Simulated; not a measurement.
# Ge6Rb2SCr, r2SCAN0: a self-consistent calculation at fixed positions

Program: an electronic-structure code (development build), plane waves with its own PAW datasets. The cell is a known structure type with other elements put in, at an estimated volume. It was generated, and needn't be a real material.

## Input

Lengths are in Å, energies in eV and positions fractional. Keys for the starting density, mixing and convergence are left out.

```yaml
crystal:
  lattice:
    - [0.0, 4.631846, 4.631846]
    - [4.631846, 0.0, 4.631846]
    - [4.631846, 4.631846, 0.0]
  atoms:
    - { symbol: Ge, position: [0.78, 0.22, 0.22] }
    - { symbol: Ge, position: [0.22, 0.78, 0.22] }
    - { symbol: Ge, position: [0.22, 0.78, 0.78] }
    - { symbol: Ge, position: [0.78, 0.22, 0.78] }
    - { symbol: Ge, position: [0.22, 0.22, 0.78] }
    - { symbol: Ge, position: [0.78, 0.78, 0.22] }
    - { symbol: Rb, position: [0.25, 0.25, 0.25] }
    - { symbol: Rb, position: [0.75, 0.75, 0.75] }
    - { symbol: S, position: [0.5, 0.5, 0.5] }
    - { symbol: Cr, position: [0.0, 0.0, 0.0] }
kpoints:
  mp_grid: { grid: [2, 2, 2], shift: [0, 0, 0] }
magnetization:
  spin_polarized: false
scf:
  occupations: { method: fermi_dirac, width: 0.0436 }
hamiltonian:
  pseudopotentials: { kind: paw }
  xc: r2scan0
basis:
  ecutwfc: 500
```

## Result

The hybrid ran on the mesh above. Its free energy and density were then corrected to a 4×4×4 mesh, by adding the change that an r2SCAN run showed between the two meshes.

- Free energy: -36640.1153 eV per cell, -3664.0115 eV per atom (its zero depends on the PAW datasets)
- Valence electrons: 122
- k-points at the start of the run: 3
- Spin: not polarised

Electrons near each atom are the smooth valence density's integral over a sphere (radii in Å: Ge 1.40, Rb 1.40, S 1.32, Cr 1.40). The spheres may overlap, only waves up to 11 Å⁻¹ are summed, and the values aren't ionic charges.

| Atom | Electrons |
|---|---|
| Ge 1 | 13.21 |
| Ge 2 | 13.21 |
| Ge 3 | 13.21 |
| Ge 4 | 13.21 |
| Ge 5 | 13.21 |
| Ge 6 | 13.21 |
| Rb 7 | 7.61 |
| Rb 8 | 7.61 |
| S 9 | 5.21 |
| Cr 10 | 16.08 |

Long-wave Fourier components of the smooth valence density, as its integral over the cell times exp(-iG·r), in electrons:

| h k l | d, Å | Re | Im |
|---|---|---|---|
| 0 0 1 | 5.348 | 21.4 | 0.00 |
| 0 1 0 | 5.348 | 21.4 | 0.00 |
| 1 0 0 | 5.348 | 21.4 | 0.00 |
| 1 1 1 | 5.348 | 21.4 | 0.00 |
| 0 1 1 | 4.632 | 28.6 | 0.00 |
| 1 0 1 | 4.632 | 28.6 | 0.00 |
| 1 1 0 | 4.632 | 28.6 | 0.00 |
| 0 1 -1 | 3.275 | 4.85 | 0.00 |
| 1 0 -1 | 3.275 | 4.85 | 0.00 |
| 1 1 2 | 3.275 | 4.85 | 0.00 |
| 1 2 1 | 3.275 | 4.85 | 0.00 |
| 1 -1 0 | 3.275 | 4.85 | 0.00 |
| 2 1 1 | 3.275 | 4.85 | 0.00 |
| 0 1 2 | 2.793 | 3.95 | 0.00 |

This state isn't known to be the ground state.
